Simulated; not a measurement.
# Br4F12Cs4Sb4, PBE: a self-consistent calculation at fixed positions

Program: an electronic-structure code (development build), plane waves with its own PAW datasets. The cell is disordered. It was generated, and needn't be a real material.

## Input

Lengths are in Å, energies in eV and positions fractional. Keys for the starting density, mixing and convergence are left out.

```yaml
crystal:
  lattice:
    - [8.420117, -0.861741, 0.058162]
    - [-0.740954, 8.559875, 0.430073]
    - [-0.443401, 0.036921, 8.122473]
  atoms:
    - { symbol: Br, position: [0.883653, 0.007132, 0.833464] }
    - { symbol: Br, position: [0.218466, 0.336736, 0.423657] }
    - { symbol: Br, position: [0.980387, 0.098742, 0.148418] }
    - { symbol: Br, position: [0.468201, 0.510855, 0.595099] }
    - { symbol: F, position: [0.493313, 0.496453, 0.260852] }
    - { symbol: F, position: [0.948367, 0.821597, 0.058119] }
    - { symbol: F, position: [0.577004, 0.185973, 0.249512] }
    - { symbol: F, position: [0.536855, 0.156987, 0.886703] }
    - { symbol: Cs, position: [0.241415, 0.427936, 0.961983] }
    - { symbol: Cs, position: [0.593867, 0.849977, 0.128102] }
    - { symbol: Cs, position: [0.254898, 0.983745, 0.661453] }
    - { symbol: Cs, position: [0.860329, 0.474759, 0.292296] }
    - { symbol: Sb, position: [0.628623, 0.83009, 0.639353] }
    - { symbol: Sb, position: [0.874754, 0.083338, 0.487282] }
    - { symbol: Sb, position: [0.673999, 0.527258, 0.883304] }
    - { symbol: Sb, position: [0.17852, 0.825756, 0.250003] }
    - { symbol: F, position: [0.621246, 0.138258, 0.648373] }
    - { symbol: F, position: [0.931, 0.835626, 0.395334] }
    - { symbol: F, position: [0.358846, 0.624162, 0.362499] }
    - { symbol: F, position: [0.252453, 0.035779, 0.03899] }
    - { symbol: F, position: [0.749285, 0.20547, 0.044672] }
    - { symbol: F, position: [0.771345, 0.614333, 0.612198] }
    - { symbol: F, position: [0.576794, 0.047421, 0.439721] }
    - { symbol: F, position: [0.012503, 0.650603, 0.807369] }
kpoints:
  mp_grid: { grid: [2, 2, 3], shift: [0.0, 0.0, 0.5] }
magnetization:
  spin_polarized: false
scf:
  occupations: { method: fermi_dirac }
  lower_state_search: "off"
hamiltonian:
  pseudopotentials: { kind: paw }
  xc: pbe
basis:
  ecutwfc: 420
```

## Result

- Free energy: -69443.6969 eV per cell, -2893.4874 eV per atom (its zero depends on the PAW datasets)
- Energy extrapolated to zero smearing: -69443.4529 eV per cell
- Valence electrons: 208
- k-points at the start of the run: 8
- Spin: not polarised

Electrons near each atom are the smooth valence density's integral over a sphere (radii in Å: Br 1.40, F 0.96, Cs 1.40, Sb 1.40). The spheres may overlap, only waves up to 11 Å⁻¹ are summed, and the values aren't ionic charges.

| Atom | Electrons |
|---|---|
| Br 1 | 6.00 |
| Br 2 | 5.97 |
| Br 3 | 5.96 |
| Br 4 | 6.00 |
| F 5 | 6.58 |
| F 6 | 6.61 |
| F 7 | 6.50 |
| F 8 | 6.50 |
| Cs 9 | 6.68 |
| Cs 10 | 6.70 |
| Cs 11 | 6.69 |
| Cs 12 | 6.69 |
| Sb 13 | 12.81 |
| Sb 14 | 12.71 |
| Sb 15 | 12.65 |
| Sb 16 | 12.60 |
| F 17 | 6.55 |
| F 18 | 6.61 |
| F 19 | 6.60 |
| F 20 | 6.58 |
| F 21 | 6.52 |
| F 22 | 6.60 |
| F 23 | 6.58 |
| F 24 | 6.57 |

Long-wave Fourier components of the smooth valence density, as its integral over the cell times exp(-iG·r), in electrons:

| h k l | d, Å | Re | Im |
|---|---|---|---|
| 0 1 0 | 8.440 | 22.3 | 12.4 |
| 1 0 0 | 8.310 | -10.1 | 30.2 |
| 0 0 1 | 8.115 | -8.03 | -9.38 |
| 1 -1 0 | 6.556 | 9.11 | -6.37 |
| 0 1 1 | 6.005 | -9.10 | -11.1 |
| 1 0 -1 | 5.918 | 27.0 | 3.77 |
| 0 1 -1 | 5.706 | -5.80 | -2.62 |
| 1 0 1 | 5.700 | -14.7 | -16.6 |
| 1 1 0 | 5.441 | 18.1 | 18.5 |
| 1 -1 -1 | 5.282 | -4.53 | -32.7 |
| 1 -1 1 | 4.935 | -0.84 | -17.3 |
| 1 1 1 | 4.537 | 7.84 | -32.8 |
| 1 1 -1 | 4.502 | -3.00 | 21.5 |
| 0 2 0 | 4.220 | 18.5 | -18.9 |

This state isn't known to be the ground state.
